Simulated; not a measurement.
# GeS4ErLi2, r2SCAN +U: a self-consistent calculation at fixed positions

Program: an electronic-structure code (development build), plane waves with its own PAW datasets. The cell is a known structure type with other elements put in, at an estimated volume. It was generated, and needn't be a real material.

## Input

Lengths are in Å, energies in eV and positions fractional. Keys for the starting density, mixing and convergence are left out.

```yaml
crystal:
  lattice:
    - [-3.2354847, 3.2354847, 3.83342151]
    - [3.2354847, -3.2354847, 3.83342151]
    - [3.2354847, 3.2354847, -3.83342151]
  atoms:
    - { symbol: Ge, position: [0.5, 0.5, 0.0] }
    - { symbol: S, position: [0.14205, 0.53335, 0.0] }
    - { symbol: S, position: [0.46665, 0.46665, 0.6087] }
    - { symbol: S, position: [0.53335, 0.14205, 0.0] }
    - { symbol: S, position: [0.85795, 0.85795, 0.3913] }
    - { symbol: Er, position: [0.0, 0.0, 0.0], spin: 3.0 }
    - { symbol: Li, position: [0.75, 0.25, 0.5] }
    - { symbol: Li, position: [0.25, 0.75, 0.5] }
kpoints:
  mp_grid: { grid: [4, 4, 4], shift: [0.5, 0.5, 0.5] }
magnetization:
  spin_polarized: true
scf:
  occupations: { method: fermi_dirac, width: 0.0862 }
hamiltonian:
  pseudopotentials: { kind: paw }
  xc: r2scan
  hubbard:
    projectors: all-electron-ortho-atomic
    sites: [{ species: Er, l: f, u_eff: 7.35 }]
basis:
  ecutwfc: 500
```

## Result

- Free energy: -20445.6776 eV per cell, -2555.7097 eV per atom (its zero depends on the PAW datasets)
- Energy extrapolated to zero smearing: -20445.6776 eV per cell
- Valence electrons: 66
- k-points at the start of the run: 32 (the crystal's symmetry wasn't imposed)
- Spin: collinear
- Total spin moment of the cell: about 2.0 μB

Electrons near each atom are the smooth valence density's integral over a sphere (radii in Å: Ge 1.40, S 1.32, Er 1.40, Li 1.40). The spheres may overlap, only waves up to 11 Å⁻¹ are summed, and the values aren't ionic charges. The spin moments are the program's own, from other spheres that don't overlap.

| Atom | Electrons | Spin moment, μB |
|---|---|---|
| Ge 1 | 13.57 | 0.00 |
| S 2 | 5.47 | 0.00 |
| S 3 | 5.47 | 0.00 |
| S 4 | 5.47 | 0.00 |
| S 5 | 5.47 | 0.00 |
| Er 6 | 19.94 | 2.01 |
| Li 7 | 2.89 | 0.00 |
| Li 8 | 2.89 | 0.00 |

Eigenvalues of the Hubbard occupation matrices (spin up; spin down):

- Er 6 4f: 1.00 1.00 1.00 1.00 1.00 1.00 1.00; 0.00 0.00 0.99 0.99 1.00 1.00 1.00

Long-wave Fourier components of the smooth valence density, as its integral over the cell times exp(-iG·r), in electrons:

| h k l | d, Å | Re | Im |
|---|---|---|---|
| 0 1 0 | 4.945 | 3.39 | 0.00 |
| 0 1 -1 | 4.945 | 3.39 | 0.00 |
| 1 0 0 | 4.945 | 3.39 | 0.00 |
| 1 0 -1 | 4.945 | 3.39 | 0.00 |
| 0 0 1 | 4.576 | 26.7 | 0.00 |
| 1 -1 0 | 4.576 | 26.7 | 0.00 |
| 1 1 -1 | 3.833 | 16.5 | 0.00 |
| 1 -1 1 | 3.236 | 19.8 | 0.00 |
| 1 -1 -1 | 3.236 | 19.8 | 0.00 |
| 0 2 -1 | 2.938 | 27.2 | -8.23 |
| 1 1 0 | 2.938 | 27.1 | 8.23 |
| 1 1 -2 | 2.938 | 27.2 | 8.23 |
| 2 0 -1 | 2.938 | 27.2 | -8.23 |
| 0 1 1 | 2.708 | 5.91 | -4.56 |

This state isn't known to be the ground state. An open f shell has many self-consistent states, and a run often ends in a higher one.
